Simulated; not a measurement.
# Pt4Si4Ba2, a composed functional: a self-consistent calculation at fixed positions

Program: an electronic-structure code (development build), plane waves with its own PAW datasets. The cell is a known structure type with other elements put in, then strained and with its atoms displaced. It was generated, and needn't be a real material.

## Input

Lengths are in Å, energies in eV and positions fractional. Keys for the starting density, mixing and convergence are left out.

```yaml
crystal:
  lattice:
    - [3.400429, 2.766718, 0.027751]
    - [3.450786, -2.8279, -0.137173]
    - [0.190732, -0.349268, -11.449307]
  atoms:
    - { symbol: Pt, position: [0.172996, 0.157174, 0.004579] }
    - { symbol: Pt, position: [0.852115, 0.789779, 0.494223] }
    - { symbol: Pt, position: [0.82678, 0.78444, 0.987401] }
    - { symbol: Pt, position: [0.198363, 0.176283, 0.491573] }
    - { symbol: Si, position: [0.33083, 0.656817, 0.423331] }
    - { symbol: Si, position: [0.690097, 0.318672, 0.925486] }
    - { symbol: Si, position: [0.69441, 0.283777, 0.578591] }
    - { symbol: Si, position: [0.290965, 0.640191, 0.070744] }
    - { symbol: Ba, position: [0.144253, 0.835631, 0.729418] }
    - { symbol: Ba, position: [0.741546, 0.166599, 0.236597] }
kpoints:
  mp_grid: { grid: [4, 4, 2], shift: [0.0, 0.0, 0.0] }
magnetization:
  spin_polarized: false
scf:
  occupations: { method: fermi_dirac, width: 0.0382 }
  lower_state_search: "off"
hamiltonian:
  pseudopotentials: { kind: paw }
  xc: { exchange: r2scan, correlation: pbesol }
basis:
  ecutwfc: 500
```

## Result

- Free energy: -64722.1110 eV per cell, -6472.2111 eV per atom (its zero depends on the PAW datasets)
- Energy extrapolated to zero smearing: -64722.1033 eV per cell
- Valence electrons: 108
- k-points at the start of the run: 20
- Spin: not polarised

Electrons near each atom are the smooth valence density's integral over a sphere (radii in Å: Pt 1.40, Si 1.40, Ba 1.40). The spheres may overlap, only waves up to 11 Å⁻¹ are summed, and the values aren't ionic charges.

| Atom | Electrons |
|---|---|
| Pt 1 | 17.44 |
| Pt 2 | 17.40 |
| Pt 3 | 17.46 |
| Pt 4 | 17.37 |
| Si 5 | 3.83 |
| Si 6 | 3.80 |
| Si 7 | 3.63 |
| Si 8 | 3.95 |
| Ba 9 | 7.43 |
| Ba 10 | 7.39 |

Long-wave Fourier components of the smooth valence density, as its integral over the cell times exp(-iG·r), in electrons:

| h k l | d, Å | Re | Im |
|---|---|---|---|
| 0 0 1 | 11.430 | -0.33 | -0.60 |
| 0 0 2 | 5.715 | 54.7 | 1.35 |
| 0 1 0 | 4.364 | 22.3 | 2.39 |
| 1 0 0 | 4.294 | 25.8 | -0.80 |
| 0 1 1 | 4.171 | -7.20 | 0.08 |
| 1 0 -1 | 4.054 | -4.21 | -0.62 |
| 0 1 -1 | 3.989 | 7.43 | -0.20 |
| 1 0 1 | 3.986 | 4.21 | 5.98 |
| 0 0 3 | 3.810 | 0.78 | -1.32 |
| 0 1 2 | 3.586 | 9.90 | 2.21 |
| 1 0 -2 | 3.476 | 21.1 | -3.47 |
| 1 1 0 | 3.424 | -17.5 | 1.82 |
| 1 0 2 | 3.391 | 17.0 | -2.31 |
| 0 1 -2 | 3.362 | 14.0 | 2.70 |

This state isn't known to be the ground state.
